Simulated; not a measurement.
# O4Er3Se2, r2SCAN: a self-consistent calculation at fixed positions

Program: an electronic-structure code (development build), plane waves with its own PAW datasets. The cell is a crystal's, with a point defect. It was generated, and needn't be a real material.

## Input

Lengths are in Å, energies in eV and positions fractional. Keys for the starting density, mixing and convergence are left out.

```yaml
crystal:
  lattice:
    - [5.45883, 3.207505, -0.00491]
    - [-1.815536, 3.200448, -0.01977]
    - [3.650395, -0.029437, 6.526957]
  atoms:
    - { symbol: O, position: [0.34931, 0.301362, 0.618698] }
    - { symbol: O, position: [0.855348, 0.832247, 0.622892] }
    - { symbol: O, position: [0.149605, 0.202551, 0.377068] }
    - { symbol: O, position: [0.650017, 0.667078, 0.376077] }
    - { symbol: Er, position: [0.01515, 0.656957, 0.296036] }
    - { symbol: Er, position: [0.52556, 0.153025, 0.300469] }
    - { symbol: Er, position: [0.980254, 0.378576, 0.721214] }
    - { symbol: Se, position: [0.976127, 0.014898, 0.001037] }
    - { symbol: Se, position: [0.494316, 0.487982, 0.000325] }
kpoints:
  mp_grid: { grid: [3, 5, 3], shift: [0.5, 0.5, 0.5] }
magnetization:
  spin_polarized: false
scf:
  occupations: { method: gaussian, width: 0.0281 }
  lower_state_search: standard
hamiltonian:
  pseudopotentials: { kind: paw }
  xc: r2scan
basis:
  ecutwfc: 500
```

## Result

- Free energy: -49528.7581 eV per cell, -5503.1953 eV per atom (its zero depends on the PAW datasets)
- Energy extrapolated to zero smearing: -49528.7500 eV per cell
- Valence electrons: 122
- k-points at the start of the run: 23
- Spin: not polarised

Electrons near each atom are the smooth valence density's integral over a sphere (radii in Å: O 0.95, Er 1.40, Se 1.40). The spheres may overlap, only waves up to 11 Å⁻¹ are summed, and the values aren't ionic charges.

| Atom | Electrons |
|---|---|
| O 1 | 5.57 |
| O 2 | 5.65 |
| O 3 | 5.75 |
| O 4 | 5.68 |
| Er 5 | 20.22 |
| Er 6 | 20.31 |
| Er 7 | 20.18 |
| Se 8 | 15.17 |
| Se 9 | 14.91 |

Long-wave Fourier components of the smooth valence density, as its integral over the cell times exp(-iG·r), in electrons:

| h k l | d, Å | Re | Im |
|---|---|---|---|
| 0 0 1 | 6.519 | -2.55 | -18.3 |
| 1 0 0 | 5.698 | 19.0 | 5.10 |
| 1 0 1 | 5.692 | -4.24 | 19.3 |
| 1 0 -1 | 3.585 | -1.68 | -14.6 |
| 1 0 2 | 3.581 | -15.6 | -7.92 |
| 0 1 -1 | 3.551 | -9.14 | 11.1 |
| 0 1 0 | 3.531 | -11.2 | -13.5 |
| 0 0 2 | 3.260 | -15.7 | 11.5 |
| 1 1 0 | 3.202 | -9.88 | 17.1 |
| 2 0 1 | 3.165 | -8.53 | -7.49 |
| 1 -1 1 | 3.160 | -10.1 | 14.2 |
| 1 1 -1 | 2.886 | 8.61 | -7.36 |
| 1 1 1 | 2.863 | 56.8 | -0.35 |
| 1 -1 2 | 2.853 | 58.2 | 4.73 |

This state isn't known to be the ground state.
